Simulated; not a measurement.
# TiSn, ωPBEh: a self-consistent calculation at fixed positions

Program: an electronic-structure code (development build), plane waves with its own PAW datasets. The cell is a known structure type with other elements put in, then strained and with its atoms displaced. It was generated, and needn't be a real material.

## Input

Lengths are in Å, energies in eV and positions fractional. Keys for the starting density, mixing and convergence are left out.

```yaml
crystal:
  lattice:
    - [-0.059371, 2.592969, 2.642563]
    - [2.540686, 0.01707, 2.566121]
    - [2.569868, 2.545709, -0.012112]
  atoms:
    - { symbol: Ti, position: [0.983741, 0.053434, 0.949008], spin: 1.0 }
    - { symbol: Sn, position: [0.549938, 0.540123, 0.484912] }
kpoints:
  mp_grid: { grid: [4, 4, 4], shift: [0, 0, 0] }
magnetization:
  spin_polarized: true
scf:
  occupations: { method: fermi_dirac }
hamiltonian:
  pseudopotentials: { kind: paw }
  xc: wpbeh
basis:
  ecutwfc: 420
```

## Result

The hybrid ran on the mesh above. Its free energy and density were then corrected to a 6×6×6 mesh, by adding the change that a PBE run showed between the two meshes.

- Free energy: -8523.7570 eV per cell, -4261.8785 eV per atom (its zero depends on the PAW datasets)
- Valence electrons: 26
- k-points at the start of the run: 36
- Spin: collinear, with every site's spin moment under 0.01 μB

Electrons near each atom are the smooth valence density's integral over a sphere (radii in Å: Ti 1.40, Sn 1.40). The spheres may overlap, only waves up to 11 Å⁻¹ are summed, and the values aren't ionic charges.

| Atom | Electrons |
|---|---|
| Ti 1 | 11.32 |
| Sn 2 | 12.91 |

Long-wave Fourier components of the smooth valence density, as its integral over the cell times exp(-iG·r), in electrons:

| h k l | d, Å | Re | Im |
|---|---|---|---|
| 1 0 0 | 3.055 | -0.56 | 3.34 |
| 0 0 1 | 2.981 | -1.24 | 1.52 |
| 1 1 1 | 2.964 | -0.04 | 4.34 |
| 0 1 0 | 2.938 | -1.04 | -0.36 |
| 1 1 0 | 2.609 | 12.3 | -5.32 |
| 0 1 1 | 2.584 | 13.4 | -1.21 |
| 1 0 1 | 2.560 | 12.5 | 1.03 |
| 1 0 -1 | 1.868 | 8.60 | -2.82 |
| 2 1 1 | 1.850 | 7.53 | -2.47 |
| 1 -1 0 | 1.829 | 8.37 | 1.51 |
| 1 1 2 | 1.808 | 8.02 | 0.01 |
| 1 2 1 | 1.805 | 7.43 | -4.00 |
| 0 1 -1 | 1.805 | 7.50 | -4.06 |
| 2 1 0 | 1.597 | 1.13 | 2.35 |

This state isn't known to be the ground state.
